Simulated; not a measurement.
# Ge2OK2Pb2, r2SCAN: a self-consistent calculation at fixed positions

Program: an electronic-structure code (development build), plane waves with its own PAW datasets. The cell is a known structure type with other elements put in, at an estimated volume. It was generated, and needn't be a real material.

## Input

Lengths are in Å, energies in eV and positions fractional. Keys for the starting density, mixing and convergence are left out.

```yaml
crystal:
  lattice:
    - [2.871296, 4.973228, 0.0]
    - [-2.871296, 4.973228, 0.0]
    - [0.0, 0.0, 7.74179]
  atoms:
    - { symbol: Ge, position: [0.0, 0.0, 0.28] }
    - { symbol: Ge, position: [0.0, 0.0, 0.72] }
    - { symbol: O, position: [0.0, 0.0, 0.5] }
    - { symbol: K, position: [0.3333, 0.3334, 0.5] }
    - { symbol: K, position: [0.6667, 0.6666, 0.5] }
    - { symbol: Pb, position: [0.3333, 0.3334, 0.0] }
    - { symbol: Pb, position: [0.6667, 0.6666, 0.0] }
kpoints:
  mp_grid: { grid: [4, 4, 3], shift: [0.0, 0.0, 0.0] }
magnetization:
  spin_polarized: false
scf:
  occupations: { method: fermi_dirac, width: 0.0137 }
  lower_state_search: "off"
hamiltonian:
  pseudopotentials: { kind: paw }
  xc: r2scan
basis:
  ecutwfc: 500
```

## Result

- Free energy: -36098.6448 eV per cell, -5156.9493 eV per atom (its zero depends on the PAW datasets)
- Energy extrapolated to zero smearing: -36098.6391 eV per cell
- Valence electrons: 80
- k-points at the start of the run: 14
- Spin: not polarised

Electrons near each atom are the smooth valence density's integral over a sphere (radii in Å: Ge 1.40, O 0.95, K 1.40, Pb 1.40). The spheres may overlap, only waves up to 11 Å⁻¹ are summed, and the values aren't ionic charges.

| Atom | Electrons |
|---|---|
| Ge 1 | 13.30 |
| Ge 2 | 13.30 |
| O 3 | 5.92 |
| K 4 | 7.86 |
| K 5 | 7.86 |
| Pb 6 | 11.87 |
| Pb 7 | 11.87 |

Long-wave Fourier components of the smooth valence density, as its integral over the cell times exp(-iG·r), in electrons:

| h k l | d, Å | Re | Im |
|---|---|---|---|
| 0 0 1 | 7.742 | -1.21 | 0.00 |
| 0 1 0 | 4.973 | 11.6 | 0.00 |
| 1 0 0 | 4.973 | 11.6 | 0.00 |
| 1 1 0 | 4.973 | 11.6 | 0.00 |
| 0 1 1 | 4.184 | -12.9 | 0.00 |
| 0 1 -1 | 4.184 | -12.9 | 0.00 |
| 1 0 1 | 4.184 | -12.9 | 0.00 |
| 1 0 -1 | 4.184 | -12.9 | 0.00 |
| 1 1 1 | 4.184 | -12.9 | 0.00 |
| 1 1 -1 | 4.184 | -12.9 | 0.00 |
| 0 0 2 | 3.871 | 14.8 | 0.00 |
| 0 1 2 | 3.055 | -26.3 | 0.00 |
| 0 1 -2 | 3.055 | -26.3 | 0.00 |
| 1 0 2 | 3.055 | -26.3 | 0.00 |

This state isn't known to be the ground state.
